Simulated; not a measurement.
# Se2Cr2, PBE with spin-orbit coupling: a self-consistent calculation at fixed positions

Program: an electronic-structure code (development build), plane waves with its own PAW datasets. The cell is strained, with displaced atoms. It was generated, and needn't be a real material.

## Input

Lengths are in Å, energies in eV and positions fractional. Keys for the starting density, mixing and convergence are left out.

```yaml
crystal:
  lattice:
    - [1.821885, 3.160827, 0.007435]
    - [-1.817862, 3.158505, 0.004908]
    - [0.004106, 0.011582, 5.924099]
  atoms:
    - { symbol: Se, position: [0.335682, 0.299694, 0.253507] }
    - { symbol: Se, position: [0.64563, 0.665223, 0.742467] }
    - { symbol: Cr, position: [0.995447, 0.001346, 0.018614], spin: 3, spin_axis: [0.00069, 0.00196, 1.0] }
    - { symbol: Cr, position: [0.003799, 0.982179, 0.503544], spin: -3, spin_axis: [0.00069, 0.00196, 1.0] }
kpoints:
  mp_grid: { grid: [6, 6, 3], shift: [0.5, 0.5, 0.5] }
magnetization:
  noncollinear: true
  spin_orbit: true
scf:
  occupations: { method: fermi_dirac }
hamiltonian:
  pseudopotentials: { kind: paw_fr }
  xc: pbe
basis:
  ecutwfc: 420
```

## Result

- Free energy: -17695.1925 eV per cell, -4423.7981 eV per atom (its zero depends on the PAW datasets)
- Energy extrapolated to zero smearing: -17695.1253 eV per cell
- Valence electrons: 60
- k-points at the start of the run: 108
- Spin: spinor wavefunctions
- Total spin moment of the cell: about (0.0, 0.0, 0.4) μB

Electrons near each atom are the smooth valence density's integral over a sphere (radii in Å: Se 1.40, Cr 1.40). The spheres may overlap, only waves up to 11 Å⁻¹ are summed, and the values aren't ionic charges. The spin moments are the program's own, under a smooth weight round each atom that overlaps its neighbours', so an atom can show some of a neighbour's spin and they needn't add up to the total.

| Atom | Electrons | Spin moment (x, y, z), μB |
|---|---|---|
| Se 1 | 15.31 | 0.00, 0.00, 0.02 |
| Se 2 | 15.24 | 0.00, 0.00, -0.01 |
| Cr 3 | 13.31 | 0.01, 0.01, 2.84 |
| Cr 4 | 13.40 | 0.01, 0.00, -2.54 |

Long-wave Fourier components of the smooth valence density, as the integral over the cell of the density times exp(-iG·r), in electrons:

| h k l | d, Å | Re | Im |
|---|---|---|---|
| 0 0 1 | 5.924 | -1.08 | -1.18 |
| 1 1 0 | 3.160 | 7.76 | -0.94 |
| 1 0 0 | 3.156 | 6.78 | -0.71 |
| 0 1 0 | 3.152 | 10.2 | -0.02 |
| 0 0 2 | 2.962 | -3.20 | -3.16 |
| 1 1 1 | 2.792 | 17.7 | 1.79 |
| 1 0 1 | 2.789 | -16.7 | -1.59 |
| 0 1 1 | 2.784 | -18.4 | -4.23 |
| 1 1 -1 | 2.783 | -17.0 | -2.44 |
| 0 1 -1 | 2.782 | 19.1 | 1.64 |
| 1 0 -1 | 2.782 | 17.4 | 2.14 |
| 1 1 2 | 2.165 | 21.9 | 0.26 |
| 1 0 2 | 2.163 | 24.6 | -1.11 |
| 0 1 2 | 2.159 | 22.0 | -0.20 |

A later search on this cell and these settings reached a state 15 meV per atom lower, so the state above isn't the ground state.
